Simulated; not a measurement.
# F8H4Hg4, LDA: a self-consistent calculation at fixed positions

Program: an electronic-structure code (development build), plane waves with its own PAW datasets. The cell is a slab in vacuum. It was generated, and needn't be a real material.

## Input

Lengths are in Å, energies in eV and positions fractional. Keys for the starting density, mixing and convergence are left out.

```yaml
crystal:
  lattice:
    - [6.254172, 0.0, 0.0]
    - [0.126533, -5.02698, 0.0]
    - [0.0, 0.0, 22.40191092]
  atoms:
    - { symbol: F, position: [0.095719, 0.545947, 0.38207986] }
    - { symbol: F, position: [0.918013, 0.976661, 0.53801656] }
    - { symbol: F, position: [0.403698, 0.063285, 0.62056808] }
    - { symbol: F, position: [0.610057, 0.478747, 0.45957095] }
    - { symbol: F, position: [0.10982, 0.423518, 0.53812757] }
    - { symbol: F, position: [0.893089, 0.105592, 0.37943192] }
    - { symbol: F, position: [0.381675, 0.917686, 0.46227051] }
    - { symbol: F, position: [0.601287, 0.616704, 0.61929891] }
    - { symbol: H, position: [0.006989, 0.356131, 0.38389418] }
    - { symbol: H, position: [0.991566, 0.142072, 0.53963644] }
    - { symbol: H, position: [0.488855, 0.879942, 0.61357878] }
    - { symbol: H, position: [0.507572, 0.652132, 0.45924853] }
    - { symbol: Hg, position: [0.510298, 0.252241, 0.53293986] }
    - { symbol: Hg, position: [0.499107, 0.263134, 0.37967939] }
    - { symbol: Hg, position: [0.98784, 0.763791, 0.46238646] }
    - { symbol: Hg, position: [0.00819, 0.768072, 0.61954992] }
kpoints:
  mp_grid: { grid: [3, 4, 1], shift: [0.5, 0.0, 0.0] }
magnetization:
  spin_polarized: false
scf:
  occupations: { method: fermi_dirac, width: 0.0124 }
  lower_state_search: "off"
hamiltonian:
  pseudopotentials: { kind: paw }
  xc: lda
efield:
  axis: 3
  dipole_correction: true
  amplitude: -0.17
basis:
  ecutwfc: 420
```

## Result

- Free energy: -60494.1185 eV per cell, -3780.8824 eV per atom (its zero depends on the PAW datasets)
- Energy extrapolated to zero smearing: -60494.1185 eV per cell
- Valence electrons: 140
- k-points at the start of the run: 7
- Spin: not polarised

Electrons near each atom are the smooth valence density's integral over a sphere (radii in Å: F 0.96, H 0.66, Hg 1.40). The spheres may overlap, only waves up to 11 Å⁻¹ are summed, and the values aren't ionic charges.

| Atom | Electrons |
|---|---|
| F 1 | 6.69 |
| F 2 | 6.86 |
| F 3 | 6.70 |
| F 4 | 6.78 |
| F 5 | 6.60 |
| F 6 | 6.59 |
| F 7 | 6.60 |
| F 8 | 6.58 |
| H 9 | 0.70 |
| H 10 | 1.03 |
| H 11 | 0.79 |
| H 12 | 0.76 |
| Hg 13 | 18.39 |
| Hg 14 | 18.46 |
| Hg 15 | 18.45 |
| Hg 16 | 18.47 |

Long-wave Fourier components of the smooth valence density, as its integral over the cell times exp(-iG·r), in electrons:

| h k l | d, Å | Re | Im |
|---|---|---|---|
| 0 0 1 | 22.402 | -118 | -0.63 |
| 0 0 2 | 11.201 | 65.0 | 1.12 |
| 0 0 3 | 7.467 | -8.45 | -1.36 |
| 1 0 0 | 6.252 | 0.68 | 0.70 |
| 1 0 1 | 6.022 | 0.39 | 5.18 |
| 1 0 -1 | 6.022 | -1.76 | -6.66 |
| 0 0 4 | 5.601 | -24.6 | 1.33 |
| 1 0 2 | 5.459 | -0.98 | -6.29 |
| 1 0 -2 | 5.459 | 2.20 | 7.96 |
| 0 1 0 | 5.027 | 1.71 | -0.17 |
| 0 1 1 | 4.905 | -18.8 | 4.40 |
| 0 1 -1 | 4.905 | 16.0 | -4.26 |
| 1 0 3 | 4.794 | 1.11 | 1.45 |
| 1 0 -3 | 4.794 | -1.62 | -3.20 |

This state isn't known to be the ground state.
